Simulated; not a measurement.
# F8Re2Bi2, PBE: a self-consistent calculation at fixed positions

Program: an electronic-structure code (development build), plane waves with its own PAW datasets. The cell is a known structure type with other elements put in, at an estimated volume. It was generated, and needn't be a real material.

## Input

Lengths are in Å, energies in eV and positions fractional. Keys for the starting density, mixing and convergence are left out.

```yaml
crystal:
  lattice:
    - [3.98745615, 0.0, 0.0]
    - [1.99372857, -7.74536606, 0.0]
    - [0.0, 0.0, -5.74800294]
  atoms:
    - { symbol: F, position: [0.188, 0.624, 0.515] }
    - { symbol: F, position: [0.812, 0.376, 0.015] }
    - { symbol: F, position: [0.812, 0.376, 0.485] }
    - { symbol: F, position: [0.188, 0.624, 0.985] }
    - { symbol: Re, position: [0.0839, 0.8322, 0.75] }
    - { symbol: Re, position: [0.9161, 0.1678, 0.25] }
    - { symbol: Bi, position: [0.312, 0.376, 0.75] }
    - { symbol: Bi, position: [0.688, 0.624, 0.25] }
    - { symbol: F, position: [0.591, 0.818, 0.75] }
    - { symbol: F, position: [0.409, 0.182, 0.25] }
    - { symbol: F, position: [0.0, 0.0, 0.0] }
    - { symbol: F, position: [0.0, 0.0, 0.5] }
  symmetry: { detect: false, time_reversal: true }
kpoints:
  mp_grid: { grid: [5, 3, 3], shift: [0.5, 0.5, 0.5] }
magnetization:
  spin_polarized: true
scf:
  occupations: { method: fermi_dirac, width: 0.1327 }
  lower_state_search: "off"
hamiltonian:
  pseudopotentials: { kind: paw }
  xc: pbe
basis:
  ecutwfc: 420
```

## Result

- Free energy: -52984.8287 eV per cell, -4415.4024 eV per atom (its zero depends on the PAW datasets)
- Energy extrapolated to zero smearing: -52984.5815 eV per cell
- Valence electrons: 116
- k-points at the start of the run: 23
- Spin: collinear
- Total spin moment of the cell: about 0.0 μB

Electrons near each atom are the smooth valence density's integral over a sphere (radii in Å: F 0.96, Re 1.40, Bi 1.40). The spheres may overlap, only waves up to 11 Å⁻¹ are summed, and the values aren't ionic charges. The spin moments are the program's own, from other spheres that don't overlap.

| Atom | Electrons | Spin moment, μB |
|---|---|---|
| F 1 | 6.72 | -0.01 |
| F 2 | 6.72 | 0.01 |
| F 3 | 6.72 | 0.01 |
| F 4 | 6.72 | -0.01 |
| Re 5 | 14.07 | -0.54 |
| Re 6 | 14.07 | 0.54 |
| Bi 7 | 12.67 | -0.02 |
| Bi 8 | 12.67 | 0.02 |
| F 9 | 6.79 | -0.07 |
| F 10 | 6.79 | 0.07 |
| F 11 | 6.82 | 0.00 |
| F 12 | 6.82 | 0.00 |

Long-wave Fourier components of the smooth valence density, as its integral over the cell times exp(-iG·r), in electrons:

| h k l | d, Å | Re | Im |
|---|---|---|---|
| 0 1 0 | 7.745 | -5.71 | 0.00 |
| 0 1 1 | 4.616 | -17.2 | 0.00 |
| 0 1 -1 | 4.616 | 17.2 | 0.00 |
| 0 2 0 | 3.873 | -5.79 | 0.00 |
| 1 1 0 | 3.862 | 21.0 | 0.00 |
| 1 0 0 | 3.862 | 21.0 | 0.00 |
| 0 2 1 | 3.212 | -38.1 | 0.00 |
| 0 2 -1 | 3.212 | 38.1 | 0.00 |
| 1 1 1 | 3.205 | -20.2 | 0.00 |
| 1 1 -1 | 3.205 | 20.2 | 0.00 |
| 1 0 1 | 3.205 | 20.2 | 0.00 |
| 1 0 -1 | 3.205 | -20.2 | 0.00 |
| 1 2 0 | 3.156 | 7.25 | 0.00 |
| 1 -1 0 | 3.156 | 7.25 | 0.00 |

This state isn't known to be the ground state.
